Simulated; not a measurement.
# GaIr2, r2SCAN: a self-consistent calculation at fixed positions

Program: an electronic-structure code (development build), plane waves with its own PAW datasets. The cell is a known structure type with other elements put in, then strained and with its atoms displaced. It was generated, and needn't be a real material.

## Input

Lengths are in Å, energies in eV and positions fractional. Keys for the starting density, mixing and convergence are left out.

```yaml
crystal:
  lattice:
    - [0.003091, 2.737536, 2.647422]
    - [2.679233, 0.051608, 2.598905]
    - [2.713834, 2.72362, 0.017008]
  atoms:
    - { symbol: Ga, position: [0.970885, 0.046802, 0.96764] }
    - { symbol: Ir, position: [0.257027, 0.218709, 0.290966] }
    - { symbol: Ir, position: [0.726696, 0.776657, 0.720235] }
kpoints:
  mp_grid: { grid: [6, 6, 6], shift: [0.5, 0.0, 0.0] }
magnetization:
  spin_polarized: false
scf:
  occupations: { method: fermi_dirac }
  lower_state_search: "off"
hamiltonian:
  pseudopotentials: { kind: paw }
  xc: r2scan
basis:
  ecutwfc: 500
```

## Result

- Free energy: -27684.2236 eV per cell, -9228.0745 eV per atom (its zero depends on the PAW datasets)
- Energy extrapolated to zero smearing: -27684.1896 eV per cell
- Valence electrons: 47
- k-points at the start of the run: 108
- Spin: not polarised

Electrons near each atom are the smooth valence density's integral over a sphere (radii in Å: Ga 1.40, Ir 1.40). The spheres may overlap, only waves up to 11 Å⁻¹ are summed, and the values aren't ionic charges.

| Atom | Electrons |
|---|---|
| Ga 1 | 14.49 |
| Ir 2 | 16.86 |
| Ir 3 | 16.75 |

Long-wave Fourier components of the smooth valence density, as its integral over the cell times exp(-iG·r), in electrons:

| h k l | d, Å | Re | Im |
|---|---|---|---|
| 1 1 1 | 3.111 | 12.1 | 0.94 |
| 1 0 0 | 3.107 | 7.16 | 1.59 |
| 0 0 1 | 3.084 | 4.51 | 2.03 |
| 0 1 0 | 3.032 | 12.4 | -2.61 |
| 1 0 1 | 2.704 | -9.07 | 3.02 |
| 0 1 1 | 2.695 | -9.25 | -0.41 |
| 1 1 0 | 2.614 | -8.71 | -2.08 |
| 1 1 2 | 1.922 | 16.3 | 1.91 |
| 2 1 1 | 1.903 | 16.5 | 2.63 |
| 1 -1 0 | 1.895 | 15.8 | 3.41 |
| 1 0 -1 | 1.888 | 16.6 | 0.73 |
| 1 2 1 | 1.865 | 16.4 | -0.87 |
| 0 1 -1 | 1.857 | 14.8 | -2.67 |
| 2 1 2 | 1.641 | 1.88 | 2.56 |

This state isn't known to be the ground state.
